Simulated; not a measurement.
# TlCs2F6Bi, PBE: a self-consistent calculation at fixed positions

Program: an electronic-structure code (development build), plane waves with its own PAW datasets. The cell is strained, with displaced atoms. It was generated, and needn't be a real material.

## Input

Lengths are in Å, energies in eV and positions fractional. Keys for the starting density, mixing and convergence are left out.

```yaml
crystal:
  lattice:
    - [-0.013732, 5.004286, 4.909114]
    - [4.903312, 0.013723, 4.881659]
    - [4.965431, 5.038951, -0.048397]
  atoms:
    - { symbol: Tl, position: [0.503551, 0.490376, 0.504946] }
    - { symbol: Cs, position: [0.270101, 0.258035, 0.199416] }
    - { symbol: Cs, position: [0.768285, 0.735723, 0.763985] }
    - { symbol: F, position: [0.771081, 0.183851, 0.245227] }
    - { symbol: F, position: [0.229513, 0.776234, 0.242223] }
    - { symbol: F, position: [0.254765, 0.731806, 0.798509] }
    - { symbol: F, position: [0.750359, 0.258459, 0.78481] }
    - { symbol: F, position: [0.220995, 0.236702, 0.781589] }
    - { symbol: F, position: [0.748872, 0.746956, 0.256738] }
    - { symbol: Bi, position: [0.985899, 0.016662, 0.982205] }
kpoints:
  mp_grid: { grid: [3, 3, 3], shift: [0.0, 0.5, 0.0] }
magnetization:
  spin_polarized: false
scf:
  occupations: { method: fermi_dirac }
  lower_state_search: "off"
hamiltonian:
  pseudopotentials: { kind: paw }
  xc: pbe
basis:
  ecutwfc: 420
```

## Result

- Free energy: -40039.7732 eV per cell, -4003.9773 eV per atom (its zero depends on the PAW datasets)
- Energy extrapolated to zero smearing: -40039.7732 eV per cell
- Valence electrons: 88
- k-points at the start of the run: 14
- Spin: not polarised

Electrons near each atom are the smooth valence density's integral over a sphere (radii in Å: Tl 1.40, Cs 1.40, F 0.96, Bi 1.40). The spheres may overlap, only waves up to 11 Å⁻¹ are summed, and the values aren't ionic charges.

| Atom | Electrons |
|---|---|
| Tl 1 | 11.16 |
| Cs 2 | 6.68 |
| Cs 3 | 6.67 |
| F 4 | 6.68 |
| F 5 | 6.63 |
| F 6 | 6.66 |
| F 7 | 6.68 |
| F 8 | 6.67 |
| F 9 | 6.65 |
| Bi 10 | 12.60 |

Long-wave Fourier components of the smooth valence density, as its integral over the cell times exp(-iG·r), in electrons:

| h k l | d, Å | Re | Im |
|---|---|---|---|
| 0 0 1 | 5.781 | 8.84 | 1.26 |
| 1 0 0 | 5.728 | 3.90 | 1.31 |
| 1 1 1 | 5.705 | 5.64 | 0.95 |
| 0 1 0 | 5.685 | 3.48 | -1.28 |
| 1 0 1 | 5.014 | 22.7 | -1.19 |
| 0 1 1 | 4.941 | 23.4 | -6.13 |
| 1 1 0 | 4.919 | 22.8 | 1.29 |
| 1 1 2 | 3.537 | 14.3 | 5.01 |
| 0 1 -1 | 3.519 | 12.0 | 1.08 |
| 1 0 -1 | 3.513 | 13.2 | -3.37 |
| 2 1 1 | 3.504 | 12.9 | -0.32 |
| 1 -1 0 | 3.502 | 13.8 | 2.34 |
| 1 2 1 | 3.459 | 13.9 | -6.23 |
| 1 0 2 | 3.030 | -1.79 | 2.04 |

This state isn't known to be the ground state.
